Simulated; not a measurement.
# Sb3Zr4Pd4, BLYP: a self-consistent calculation at fixed positions

Program: an electronic-structure code (development build), plane waves with its own PAW datasets. The cell is a crystal's, with a point defect. It was generated, and needn't be a real material.

## Input

Lengths are in Å, energies in eV and positions fractional. Keys for the starting density, mixing and convergence are left out.

```yaml
crystal:
  lattice:
    - [7.05311, 0.163837, 0.200631]
    - [0.103125, 4.219132, 0.065092]
    - [0.231724, 0.11944, 7.935522]
  atoms:
    - { symbol: Sb, position: [0.26739, 0.271552, 0.070652] }
    - { symbol: Sb, position: [0.225481, 0.735386, 0.606169] }
    - { symbol: Sb, position: [0.750535, 0.774199, 0.936552] }
    - { symbol: Zr, position: [0.517133, 0.232617, 0.676822] }
    - { symbol: Zr, position: [0.947115, 0.762497, 0.190075] }
    - { symbol: Zr, position: [0.022382, 0.296832, 0.775987] }
    - { symbol: Zr, position: [0.499242, 0.75984, 0.23905] }
    - { symbol: Pd, position: [0.652038, 0.196503, 0.05473] }
    - { symbol: Pd, position: [0.846591, 0.745366, 0.597374] }
    - { symbol: Pd, position: [0.150934, 0.230079, 0.445099] }
    - { symbol: Pd, position: [0.374162, 0.786827, 0.904473] }
kpoints:
  mp_grid: { grid: [3, 4, 3], shift: [0.5, 0.0, 0.0] }
magnetization:
  spin_polarized: false
scf:
  occupations: { method: cold, width: 0.0229 }
  lower_state_search: "off"
hamiltonian:
  pseudopotentials: { kind: paw }
  xc: blyp
basis:
  ecutwfc: 420
```

## Result

- Free energy: -64239.5916 eV per cell, -5839.9629 eV per atom (its zero depends on the PAW datasets)
- Energy extrapolated to zero smearing: -64239.5914 eV per cell
- Valence electrons: 165
- k-points at the start of the run: 19
- Spin: not polarised

Electrons near each atom are the smooth valence density's integral over a sphere (radii in Å: Sb 1.40, Zr 1.40, Pd 1.40). The spheres may overlap, only waves up to 11 Å⁻¹ are summed, and the values aren't ionic charges.

| Atom | Electrons |
|---|---|
| Sb 1 | 13.42 |
| Sb 2 | 13.58 |
| Sb 3 | 14.01 |
| Zr 4 | 9.87 |
| Zr 5 | 10.02 |
| Zr 6 | 10.14 |
| Zr 7 | 10.05 |
| Pd 8 | 18.02 |
| Pd 9 | 17.34 |
| Pd 10 | 17.44 |
| Pd 11 | 17.67 |

Long-wave Fourier components of the smooth valence density, as its integral over the cell times exp(-iG·r), in electrons:

| h k l | d, Å | Re | Im |
|---|---|---|---|
| 0 0 1 | 7.923 | 15.9 | 15.2 |
| 1 0 0 | 7.038 | -2.00 | -8.18 |
| 1 0 1 | 5.416 | -28.3 | 17.3 |
| 1 0 -1 | 5.120 | -27.2 | 11.8 |
| 0 1 0 | 4.214 | 8.20 | 12.0 |
| 0 0 2 | 3.962 | 22.9 | -21.4 |
| 0 1 1 | 3.765 | -5.28 | -4.60 |
| 1 1 0 | 3.692 | -21.9 | 4.75 |
| 0 1 -1 | 3.678 | 17.3 | 0.13 |
| 1 -1 0 | 3.544 | 8.00 | 3.61 |
| 1 0 2 | 3.539 | 8.95 | -4.78 |
| 2 0 0 | 3.519 | -17.0 | 0.83 |
| 1 1 1 | 3.419 | 5.02 | 6.73 |
| 1 0 -2 | 3.372 | -11.0 | 0.01 |

This state isn't known to be the ground state.
